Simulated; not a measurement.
# Pa4, PBE: a self-consistent calculation at fixed positions

Program: an electronic-structure code (development build), plane waves with its own PAW datasets. The cell is a known structure type with other elements put in, then strained and with its atoms displaced. It was generated, and needn't be a real material.

## Input

Lengths are in Å, energies in eV and positions fractional. Keys for the starting density, mixing and convergence are left out.

```yaml
crystal:
  lattice:
    - [1.712508, 2.757321, -0.011766]
    - [-1.749553, 2.778709, -0.006877]
    - [-0.015832, -0.034857, 10.560962]
  atoms:
    - { symbol: Pa, position: [0.042906, 0.926015, 0.017194] }
    - { symbol: Pa, position: [0.035988, 0.907586, 0.514111] }
    - { symbol: Pa, position: [0.345611, 0.336716, 0.762671] }
    - { symbol: Pa, position: [0.677914, 0.627482, 0.261721] }
kpoints:
  mp_grid: { grid: [6, 6, 2], shift: [0.5, 0.0, 0.0] }
magnetization:
  spin_polarized: false
scf:
  occupations: { method: fermi_dirac }
  lower_state_search: "off"
hamiltonian:
  pseudopotentials: { kind: paw }
  xc: pbe
basis:
  ecutwfc: 420
```

## Result

- Free energy: -54591.1038 eV per cell, -13647.7760 eV per atom (its zero depends on the PAW datasets)
- Energy extrapolated to zero smearing: -54590.9495 eV per cell
- Valence electrons: 52
- k-points at the start of the run: 36
- Spin: not polarised

Electrons near each atom are the smooth valence density's integral over a sphere (radii in Å: Pa 1.40). The spheres may overlap, only waves up to 11 Å⁻¹ are summed, and the values aren't ionic charges.

| Atom | Electrons |
|---|---|
| Pa 1 | 9.99 |
| Pa 2 | 9.98 |
| Pa 3 | 9.97 |
| Pa 4 | 10.00 |

Long-wave Fourier components of the smooth valence density, as its integral over the cell times exp(-iG·r), in electrons:

| h k l | d, Å | Re | Im |
|---|---|---|---|
| 0 0 1 | 10.561 | 0.05 | -0.23 |
| 0 0 2 | 5.280 | -0.14 | -0.80 |
| 0 0 3 | 3.520 | -0.21 | -0.31 |
| 0 1 0 | 2.952 | 2.34 | 3.96 |
| 1 0 0 | 2.918 | 4.16 | -1.86 |
| 0 1 -1 | 2.844 | -6.35 | -1.57 |
| 0 1 1 | 2.842 | 6.91 | -0.29 |
| 1 0 -1 | 2.817 | -7.18 | -0.12 |
| 1 0 1 | 2.808 | 6.93 | -1.30 |
| 1 1 0 | 2.768 | 4.63 | 2.06 |
| 1 1 -1 | 2.682 | 7.01 | 0.28 |
| 1 1 1 | 2.673 | -6.71 | -0.38 |
| 0 0 4 | 2.640 | 13.4 | -4.88 |
| 0 1 -2 | 2.578 | 9.01 | 5.50 |

This state isn't known to be the ground state.
